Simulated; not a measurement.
# Lu2Au2Si2, r2SCAN: a self-consistent calculation at fixed positions

Program: an electronic-structure code (development build), plane waves with its own PAW datasets. The cell is a crystal's, with a point defect. It was generated, and needn't be a real material.

## Input

Lengths are in Å, energies in eV and positions fractional. Keys for the starting density, mixing and convergence are left out.

```yaml
crystal:
  lattice:
    - [1.990082, 3.784034, 0.003038]
    - [-1.984025, 3.780537, -0.03313]
    - [0.060613, -0.029116, 6.849626]
  atoms:
    - { symbol: Lu, position: [0.026524, 0.014585, 0.994197] }
    - { symbol: Lu, position: [0.977991, 0.002923, 0.509164] }
    - { symbol: Au, position: [0.299476, 0.371897, 0.320616] }
    - { symbol: Si, position: [0.333951, 0.375259, 0.701078] }
    - { symbol: Au, position: [0.67045, 0.719693, 0.248083] }
    - { symbol: Si, position: [0.619126, 0.683103, 0.753742] }
kpoints:
  mp_grid: { grid: [5, 5, 3], shift: [0.0, 0.5, 0.5] }
magnetization:
  spin_polarized: false
scf:
  occupations: { method: fermi_dirac }
  lower_state_search: "off"
hamiltonian:
  pseudopotentials: { kind: paw }
  xc: r2scan
basis:
  ecutwfc: 500
```

## Result

- Free energy: -57092.2424 eV per cell, -9515.3737 eV per atom (its zero depends on the PAW datasets)
- Energy extrapolated to zero smearing: -57092.1939 eV per cell
- Valence electrons: 96
- k-points at the start of the run: 38
- Spin: not polarised

Electrons near each atom are the smooth valence density's integral over a sphere (radii in Å: Lu 1.40, Au 1.40, Si 1.40). The spheres may overlap, only waves up to 11 Å⁻¹ are summed, and the values aren't ionic charges.

| Atom | Electrons |
|---|---|
| Lu 1 | 22.94 |
| Lu 2 | 23.36 |
| Au 3 | 18.67 |
| Si 4 | 3.81 |
| Au 5 | 18.55 |
| Si 6 | 3.69 |

Long-wave Fourier components of the smooth valence density, as the integral over the cell of the density times exp(-iG·r), in electrons:

| h k l | d, Å | Re | Im |
|---|---|---|---|
| 0 0 1 | 6.849 | -8.07 | -24.4 |
| 1 1 0 | 3.782 | 19.7 | 0.78 |
| 1 0 0 | 3.520 | 24.5 | -1.80 |
| 0 1 0 | 3.515 | 23.8 | 1.82 |
| 0 0 2 | 3.424 | 12.7 | 8.20 |
| 1 1 -1 | 3.322 | -0.10 | -28.5 |
| 1 1 1 | 3.299 | 4.12 | 3.99 |
| 0 1 -1 | 3.153 | -0.08 | -7.33 |
| 1 0 1 | 3.146 | 1.93 | 9.44 |
| 1 0 -1 | 3.116 | 1.16 | -9.23 |
| 0 1 1 | 3.103 | 7.49 | 13.1 |
| 1 1 -2 | 2.549 | 47.0 | 2.90 |
| 1 1 2 | 2.528 | 34.7 | -5.24 |
| 0 1 -2 | 2.477 | 31.1 | -1.34 |

This state isn't known to be the ground state.
